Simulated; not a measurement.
# Mg6Pt2, PBE: a self-consistent calculation at fixed positions

Program: an electronic-structure code (development build), plane waves with its own PAW datasets. The cell is strained, with displaced atoms. It was generated, and needn't be a real material.

## Input

Lengths are in Å, energies in eV and positions fractional. Keys for the starting density, mixing and convergence are left out.

```yaml
crystal:
  lattice:
    - [4.525099, -0.017525, 0.011101]
    - [-2.277726, 3.980596, -0.001031]
    - [0.020183, 0.009488, 8.303259]
  atoms:
    - { symbol: Mg, position: [0.975143, 0.004376, 0.239784] }
    - { symbol: Mg, position: [0.010082, 0.016682, 0.748759] }
    - { symbol: Pt, position: [0.323607, 0.664969, 0.241978] }
    - { symbol: Pt, position: [0.672701, 0.320388, 0.740734] }
    - { symbol: Mg, position: [0.329734, 0.664619, 0.580031] }
    - { symbol: Mg, position: [0.646472, 0.322917, 0.078766] }
    - { symbol: Mg, position: [0.337985, 0.66852, 0.913448] }
    - { symbol: Mg, position: [0.636598, 0.334038, 0.416739] }
kpoints:
  mp_grid: { grid: [5, 5, 2], shift: [0.5, 0.5, 0.5] }
magnetization:
  spin_polarized: false
scf:
  occupations: { method: fermi_dirac, width: 0.0116 }
  lower_state_search: "off"
hamiltonian:
  pseudopotentials: { kind: paw }
  xc: pbe
basis:
  ecutwfc: 420
```

## Result

- Free energy: -36593.1728 eV per cell, -4574.1466 eV per atom (its zero depends on the PAW datasets)
- Energy extrapolated to zero smearing: -36593.1719 eV per cell
- Valence electrons: 96
- k-points at the start of the run: 25
- Spin: not polarised

Electrons near each atom are the smooth valence density's integral over a sphere (radii in Å: Mg 1.40, Pt 1.40). The spheres may overlap, only waves up to 11 Å⁻¹ are summed, and the values aren't ionic charges.

| Atom | Electrons |
|---|---|
| Mg 1 | 9.20 |
| Mg 2 | 9.21 |
| Pt 3 | 17.06 |
| Pt 4 | 17.06 |
| Mg 5 | 9.05 |
| Mg 6 | 9.05 |
| Mg 7 | 9.06 |
| Mg 8 | 9.05 |

Long-wave Fourier components of the smooth valence density, as its integral over the cell times exp(-iG·r), in electrons:

| h k l | d, Å | Re | Im |
|---|---|---|---|
| 0 0 1 | 8.303 | 0.33 | 0.24 |
| 0 0 2 | 4.152 | -27.0 | -3.60 |
| 0 1 0 | 3.972 | -12.2 | -1.88 |
| 1 -1 0 | 3.945 | -13.6 | 1.50 |
| 1 0 0 | 3.919 | -14.4 | -0.80 |
| 0 1 1 | 3.586 | 10.6 | 1.57 |
| 0 1 -1 | 3.580 | -8.60 | 0.12 |
| 1 -1 1 | 3.567 | 8.04 | -0.12 |
| 1 -1 -1 | 3.559 | -8.22 | 2.92 |
| 1 0 1 | 3.551 | -7.70 | 0.21 |
| 1 0 -1 | 3.537 | 8.69 | -1.18 |
| 0 1 2 | 2.873 | -11.7 | 0.52 |
| 0 1 -2 | 2.867 | -10.5 | 1.37 |
| 1 -1 2 | 2.864 | -8.03 | -1.71 |

This state isn't known to be the ground state.
